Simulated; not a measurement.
# Pr4Co4Si2C2, PBE: a self-consistent calculation at fixed positions

Program: an electronic-structure code (development build), plane waves with its own PAW datasets. The cell is strained, with displaced atoms. It was generated, and needn't be a real material.

## Input

Lengths are in Å, energies in eV and positions fractional. Keys for the starting density, mixing and convergence are left out.

```yaml
crystal:
  lattice:
    - [1.993562, 3.038058, 4.451411]
    - [7.934216, 0.003186, 0.015661]
    - [1.975976, 3.131046, -4.506747]
  atoms:
    - { symbol: Pr, position: [0.299987, 0.248561, 0.695953] }
    - { symbol: Pr, position: [0.309161, 0.750469, 0.69481] }
    - { symbol: Pr, position: [0.683068, 0.250406, 0.312527] }
    - { symbol: Pr, position: [0.67706, 0.759168, 0.299553] }
    - { symbol: Co, position: [0.80651, 0.350436, 0.801379] }
    - { symbol: Co, position: [0.801726, 0.854581, 0.797825] }
    - { symbol: Co, position: [0.210256, 0.147179, 0.2109] }
    - { symbol: Co, position: [0.202071, 0.651862, 0.21063] }
    - { symbol: Si, position: [0.99726, 0.995472, 0.011998] }
    - { symbol: Si, position: [0.998021, 0.494381, 0.000324] }
    - { symbol: C, position: [0.513184, 0.996814, 0.497472] }
    - { symbol: C, position: [0.501639, 0.498497, 0.500156] }
kpoints:
  mp_grid: { grid: [4, 3, 4], shift: [0.0, 0.5, 0.0] }
magnetization:
  spin_polarized: false
scf:
  occupations: { method: fermi_dirac }
  lower_state_search: "off"
hamiltonian:
  pseudopotentials: { kind: paw }
  xc: pbe
basis:
  ecutwfc: 420
```

## Result

- Free energy: -50019.8470 eV per cell, -4168.3206 eV per atom (its zero depends on the PAW datasets)
- Energy extrapolated to zero smearing: -50018.9140 eV per cell
- Valence electrons: 136
- k-points at the start of the run: 26
- Spin: not polarised

Electrons near each atom are the smooth valence density's integral over a sphere (radii in Å: Pr 1.40, Co 1.39, Si 1.40, C 1.06). The spheres may overlap, only waves up to 11 Å⁻¹ are summed, and the values aren't ionic charges.

| Atom | Electrons |
|---|---|
| Pr 1 | 10.42 |
| Pr 2 | 10.43 |
| Pr 3 | 10.46 |
| Pr 4 | 10.45 |
| Co 5 | 17.16 |
| Co 6 | 17.19 |
| Co 7 | 17.22 |
| Co 8 | 17.19 |
| Si 9 | 3.53 |
| Si 10 | 3.51 |
| C 11 | 3.94 |
| C 12 | 3.87 |

Long-wave Fourier components of the smooth valence density, as its integral over the cell times exp(-iG·r), in electrons:

| h k l | d, Å | Re | Im |
|---|---|---|---|
| 0 1 0 | 6.670 | 1.43 | 0.03 |
| 0 1 1 | 5.372 | 0.46 | -0.29 |
| 1 1 0 | 5.332 | -0.60 | -0.09 |
| 0 0 1 | 5.129 | 2.48 | -0.75 |
| 1 0 0 | 5.031 | 2.69 | -0.87 |
| 1 0 -1 | 4.478 | 44.8 | -1.45 |
| 1 1 -1 | 3.743 | -1.02 | -0.58 |
| 1 -1 -1 | 3.693 | 1.52 | -0.79 |
| 1 1 1 | 3.651 | 0.22 | -0.34 |
| 1 2 0 | 3.632 | -47.4 | 3.09 |
| 0 2 1 | 3.622 | -46.7 | 2.06 |
| 0 1 -1 | 3.403 | -0.71 | 0.64 |
| 1 -1 0 | 3.356 | -0.77 | 0.77 |
| 1 2 1 | 3.338 | -32.9 | 0.84 |

This state isn't known to be the ground state.
